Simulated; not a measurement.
# Ba4Sb4Zn2, PBE: a self-consistent calculation at fixed positions

Program: an electronic-structure code (development build), plane waves with its own PAW datasets. The cell is a crystal's, with a point defect. It was generated, and needn't be a real material.

## Input

Lengths are in Å, energies in eV and positions fractional. Keys for the starting density, mixing and convergence are left out.

```yaml
crystal:
  lattice:
    - [0.127974, -0.043442, 7.218214]
    - [7.13312, -3.645239, 3.76149]
    - [7.044572, 3.722714, -3.501615]
  atoms:
    - { symbol: Ba, position: [0.320329, 0.052612, 0.668857] }
    - { symbol: Ba, position: [0.712567, 0.930602, 0.337449] }
    - { symbol: Ba, position: [0.191205, 0.661418, 0.06326] }
    - { symbol: Ba, position: [0.806624, 0.339053, 0.942278] }
    - { symbol: Sb, position: [0.300332, 0.815351, 0.39839] }
    - { symbol: Sb, position: [0.702857, 0.187443, 0.589191] }
    - { symbol: Zn, position: [0.198656, 0.408338, 0.81706] }
    - { symbol: Sb, position: [0.78638, 0.594881, 0.185391] }
    - { symbol: Zn, position: [0.260397, 0.492179, 0.511022] }
    - { symbol: Sb, position: [0.75528, 0.487594, 0.501482] }
kpoints:
  mp_grid: { grid: [4, 3, 3], shift: [0.5, 0.5, 0.5] }
magnetization:
  spin_polarized: false
scf:
  occupations: { method: fermi_dirac }
  lower_state_search: "off"
hamiltonian:
  pseudopotentials: { kind: paw }
  xc: pbe
basis:
  ecutwfc: 420
```

## Result

- Free energy: -56379.6058 eV per cell, -5637.9606 eV per atom (its zero depends on the PAW datasets)
- Energy extrapolated to zero smearing: -56379.4962 eV per cell
- Valence electrons: 124
- k-points at the start of the run: 18
- Spin: not polarised

Electrons near each atom are the smooth valence density's integral over a sphere (radii in Å: Ba 1.40, Sb 1.40, Zn 1.40). The spheres may overlap, only waves up to 11 Å⁻¹ are summed, and the values aren't ionic charges.

| Atom | Electrons |
|---|---|
| Ba 1 | 7.35 |
| Ba 2 | 7.36 |
| Ba 3 | 7.35 |
| Ba 4 | 7.35 |
| Sb 5 | 13.17 |
| Sb 6 | 13.20 |
| Zn 7 | 11.04 |
| Sb 8 | 13.18 |
| Zn 9 | 11.16 |
| Sb 10 | 13.24 |

Long-wave Fourier components of the smooth valence density, as its integral over the cell times exp(-iG·r), in electrons:

| h k l | d, Å | Re | Im |
|---|---|---|---|
| 0 1 1 | 7.085 | 28.9 | 3.02 |
| 0 0 1 | 6.536 | -29.8 | -2.18 |
| 1 1 0 | 6.525 | 1.68 | -4.04 |
| 0 1 0 | 6.477 | -27.9 | 0.53 |
| 1 0 -1 | 6.337 | 2.13 | -1.69 |
| 1 1 -1 | 5.172 | -0.42 | 0.81 |
| 1 0 0 | 5.108 | -1.25 | 4.27 |
| 1 2 0 | 4.214 | 19.6 | 1.29 |
| 1 1 1 | 4.211 | -22.6 | 0.00 |
| 1 0 -2 | 4.142 | -19.6 | 1.12 |
| 1 -1 -1 | 4.079 | 21.2 | 2.55 |
| 1 2 1 | 4.019 | 1.01 | -2.05 |
| 0 1 2 | 3.990 | -21.8 | -1.24 |
| 0 2 1 | 3.949 | -18.1 | -1.45 |

This state isn't known to be the ground state.
